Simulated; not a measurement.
# B2Gd, HSE06: a self-consistent calculation at fixed positions

Program: an electronic-structure code (development build), plane waves with its own PAW datasets. The cell matches entry 1510702 of the Crystallography Open Database, at 0.985 times its volume per atom.

## Input

Lengths are in Å, energies in eV and positions fractional. Keys for the starting density, mixing and convergence are left out.

```yaml
crystal:
  lattice:
    - [1.648894, 2.855964, 0.0]
    - [-1.648894, 2.855964, 0.0]
    - [0.0, 0.0, 3.915564]
  atoms:
    - { symbol: B, position: [0.3333, 0.3334, 0.5] }
    - { symbol: B, position: [0.6666, 0.6667, 0.5] }
    - { symbol: Gd, position: [0.0, 0.0, 0.0], spin: 7.0 }
kpoints:
  mp_grid: { grid: [4, 4, 3], shift: [0, 0, 0] }
magnetization:
  spin_polarized: true
scf:
  occupations: { method: fermi_dirac }
hamiltonian:
  pseudopotentials: { kind: paw }
  xc: hse06
basis:
  ecutwfc: 420
```

## Result

The hybrid ran on the mesh above. Its free energy and density were then corrected to a 6×6×5 mesh, by adding the change that a PBE run showed between the two meshes.

- Free energy: -9648.4235 eV per cell, -3216.1412 eV per atom (its zero depends on the PAW datasets)
- Valence electrons: 24
- k-points at the start of the run: 14
- Spin: collinear
- Total spin moment of the cell: about 7.2 μB

Electrons near each atom are the smooth valence density's integral over a sphere (radii in Å: B 1.15, Gd 1.40). The spheres may overlap, only waves up to 11 Å⁻¹ are summed, and the values aren't ionic charges. The spin moments are the program's own, from other spheres that don't overlap.

| Atom | Electrons | Spin moment, μB |
|---|---|---|
| B 1 | 2.97 | -0.03 |
| B 2 | 2.97 | -0.03 |
| Gd 3 | 15.94 | 7.04 |

Long-wave Fourier components of the smooth valence density, as its integral over the cell times exp(-iG·r), in electrons:

| h k l | d, Å | Re | Im |
|---|---|---|---|
| 0 0 1 | 3.916 | 8.76 | 0.00 |
| 0 1 0 | 2.856 | 8.63 | 0.00 |
| 1 0 0 | 2.856 | 8.63 | 0.00 |
| 1 1 0 | 2.856 | 8.64 | 0.00 |
| 0 1 1 | 2.307 | 8.73 | 0.00 |
| 0 1 -1 | 2.307 | 8.73 | 0.00 |
| 1 0 1 | 2.307 | 8.73 | 0.00 |
| 1 0 -1 | 2.307 | 8.73 | 0.00 |
| 1 1 1 | 2.307 | 8.73 | 0.00 |
| 1 1 -1 | 2.307 | 8.73 | 0.00 |
| 0 0 2 | 1.958 | 7.03 | 0.00 |
| 1 -1 0 | 1.649 | 4.69 | 0.00 |
| 1 2 0 | 1.649 | 4.69 | 0.00 |
| 2 1 0 | 1.649 | 4.69 | 0.00 |

This state isn't known to be the ground state.
